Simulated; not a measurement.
# Hf2Br8, a composed functional: a self-consistent calculation at fixed positions

Program: an electronic-structure code (development build), plane waves with its own PAW datasets. The cell is a known structure type with other elements put in, at an estimated volume, with no exact symmetry. It was generated, and needn't be a real material.

## Input

Lengths are in Å, energies in eV and positions fractional. Keys for the starting density, mixing and convergence are left out.

```yaml
crystal:
  lattice:
    - [6.8429278, 0.02695284, -0.05746862]
    - [0.03142533, 8.02772758, -0.02224457]
    - [-2.24188609, -0.02629228, 6.56551847]
  atoms:
    - { symbol: Hf, position: [0.470465, 0.341539, 0.238938] }
    - { symbol: Hf, position: [0.521511, 0.692306, 0.748531] }
    - { symbol: Br, position: [0.228599, 0.581641, 0.992004] }
    - { symbol: Br, position: [0.725651, 0.624453, 0.498638] }
    - { symbol: Br, position: [0.718494, 0.422785, 0.984068] }
    - { symbol: Br, position: [0.270746, 0.382106, 0.515935] }
    - { symbol: Br, position: [0.224851, 0.132141, 0.051795] }
    - { symbol: Br, position: [0.780865, 0.116554, 0.499944] }
    - { symbol: Br, position: [0.780915, 0.844193, 0.978647] }
    - { symbol: Br, position: [0.22894, 0.852573, 0.505683] }
kpoints:
  mp_grid: { grid: [3, 3, 3], shift: [0.5, 0.0, 0.5] }
magnetization:
  spin_polarized: false
scf:
  occupations: { method: fermi_dirac, width: 0.0667 }
  lower_state_search: "off"
hamiltonian:
  pseudopotentials: { kind: paw }
  xc: { exchange: { b88: 0.8, pbe: 0.2 }, correlation: lda }
basis:
  ecutwfc: 420
```

## Result

- Free energy: -54339.2324 eV per cell, -5433.9232 eV per atom (its zero depends on the PAW datasets)
- Energy extrapolated to zero smearing: -54339.2324 eV per cell
- Valence electrons: 108
- k-points at the start of the run: 14
- Spin: not polarised

Electrons near each atom are the smooth valence density's integral over a sphere (radii in Å: Hf 1.40, Br 1.40). The spheres may overlap, only waves up to 11 Å⁻¹ are summed, and the values aren't ionic charges.

| Atom | Electrons |
|---|---|
| Hf 1 | 23.65 |
| Hf 2 | 23.91 |
| Br 3 | 6.09 |
| Br 4 | 6.12 |
| Br 5 | 6.11 |
| Br 6 | 6.08 |
| Br 7 | 6.14 |
| Br 8 | 6.02 |
| Br 9 | 6.24 |
| Br 10 | 6.12 |

Long-wave Fourier components of the smooth valence density, as its integral over the cell times exp(-iG·r), in electrons:

| h k l | d, Å | Re | Im |
|---|---|---|---|
| 0 1 0 | 8.027 | -25.4 | 3.93 |
| 0 0 1 | 6.546 | 0.82 | 0.62 |
| 1 0 0 | 6.457 | -43.8 | -1.31 |
| 1 0 -1 | 5.621 | 9.07 | 0.32 |
| 0 1 -1 | 5.087 | 36.7 | -3.93 |
| 0 1 1 | 5.060 | -43.3 | 0.93 |
| 1 1 0 | 5.045 | 14.1 | -0.04 |
| 1 -1 0 | 5.018 | 31.4 | 2.95 |
| 1 1 -1 | 4.625 | -41.8 | 3.90 |
| 1 -1 -1 | 4.584 | 38.1 | 1.44 |
| 0 2 0 | 4.014 | -21.0 | 4.26 |
| 1 0 1 | 3.985 | -8.21 | -0.59 |
| 1 1 1 | 3.570 | 31.9 | -0.86 |
| 1 -1 1 | 3.569 | -28.3 | -7.60 |

This state isn't known to be the ground state.
